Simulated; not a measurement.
# Cr2O8Nd2, a composed functional: a self-consistent calculation at fixed positions

Program: an electronic-structure code (development build), plane waves with its own PAW datasets. The cell is strained, with displaced atoms. It was generated, and needn't be a real material.

## Input

Lengths are in Å, energies in eV and positions fractional. Keys for the starting density, mixing and convergence are left out.

```yaml
crystal:
  lattice:
    - [-3.736118, 3.626114, 3.244696]
    - [3.735552, -3.682689, 3.308685]
    - [3.757273, 3.703844, -3.309332]
  atoms:
    - { symbol: Cr, position: [0.625535, 0.369631, 0.225735] }
    - { symbol: Cr, position: [0.352713, 0.598913, 0.752018] }
    - { symbol: O, position: [0.618065, 0.242321, 0.426565] }
    - { symbol: O, position: [0.203933, 0.278731, 0.572289] }
    - { symbol: O, position: [0.284722, 0.191211, 0.079852] }
    - { symbol: O, position: [0.206236, 0.623656, 0.940872] }
    - { symbol: O, position: [0.374886, 0.807097, 0.584474] }
    - { symbol: O, position: [0.788075, 0.370368, 0.068125] }
    - { symbol: O, position: [0.726336, 0.785627, 0.935763] }
    - { symbol: O, position: [0.790334, 0.71395, 0.448356] }
    - { symbol: Nd, position: [0.894211, 0.130737, 0.732795] }
    - { symbol: Nd, position: [0.134733, 0.887817, 0.249816] }
kpoints:
  mp_grid: { grid: [4, 4, 4], shift: [0.0, 0.0, 0.0] }
magnetization:
  spin_polarized: false
scf:
  occupations: { method: fermi_dirac, width: 0.0137 }
  lower_state_search: standard
hamiltonian:
  pseudopotentials: { kind: paw }
  xc: { exchange: r2scan, correlation: pbe }
basis:
  ecutwfc: 500
```

## Result

- Free energy: -26005.5170 eV per cell, -2167.1264 eV per atom (its zero depends on the PAW datasets)
- Energy extrapolated to zero smearing: -26005.5010 eV per cell
- Valence electrons: 104
- k-points at the start of the run: 36
- Spin: not polarised

Electrons near each atom are the smooth valence density's integral over a sphere (radii in Å: Cr 1.40, O 0.95, Nd 1.40). The spheres may overlap, only waves up to 11 Å⁻¹ are summed, and the values aren't ionic charges.

| Atom | Electrons |
|---|---|
| Cr 1 | 16.58 |
| Cr 2 | 15.62 |
| O 3 | 5.78 |
| O 4 | 5.84 |
| O 5 | 5.81 |
| O 6 | 5.76 |
| O 7 | 5.64 |
| O 8 | 5.82 |
| O 9 | 5.66 |
| O 10 | 5.67 |
| Nd 11 | 11.39 |
| Nd 12 | 11.41 |

Long-wave Fourier components of the smooth valence density, as its integral over the cell times exp(-iG·r), in electrons:

| h k l | d, Å | Re | Im |
|---|---|---|---|
| 0 0 1 | 5.254 | 0.96 | 0.36 |
| 1 -1 0 | 5.224 | 1.98 | -2.73 |
| 1 0 -1 | 4.933 | -7.82 | -2.22 |
| 0 1 0 | 4.932 | -7.35 | -2.66 |
| 0 1 -1 | 4.928 | 3.85 | 2.16 |
| 1 0 0 | 4.843 | -4.87 | -2.31 |
| 1 -1 -1 | 3.746 | 43.9 | -2.45 |
| 1 -1 1 | 3.664 | -45.8 | -0.46 |
| 1 1 -1 | 3.276 | 3.10 | 2.14 |
| 1 0 -2 | 2.988 | 9.98 | 2.76 |
| 1 -2 0 | 2.977 | 16.0 | -1.83 |
| 0 1 1 | 2.969 | -14.8 | -1.34 |
| 0 1 -2 | 2.966 | 14.2 | 3.58 |
| 2 -1 -1 | 2.958 | -11.9 | -3.37 |

This state isn't known to be the ground state.
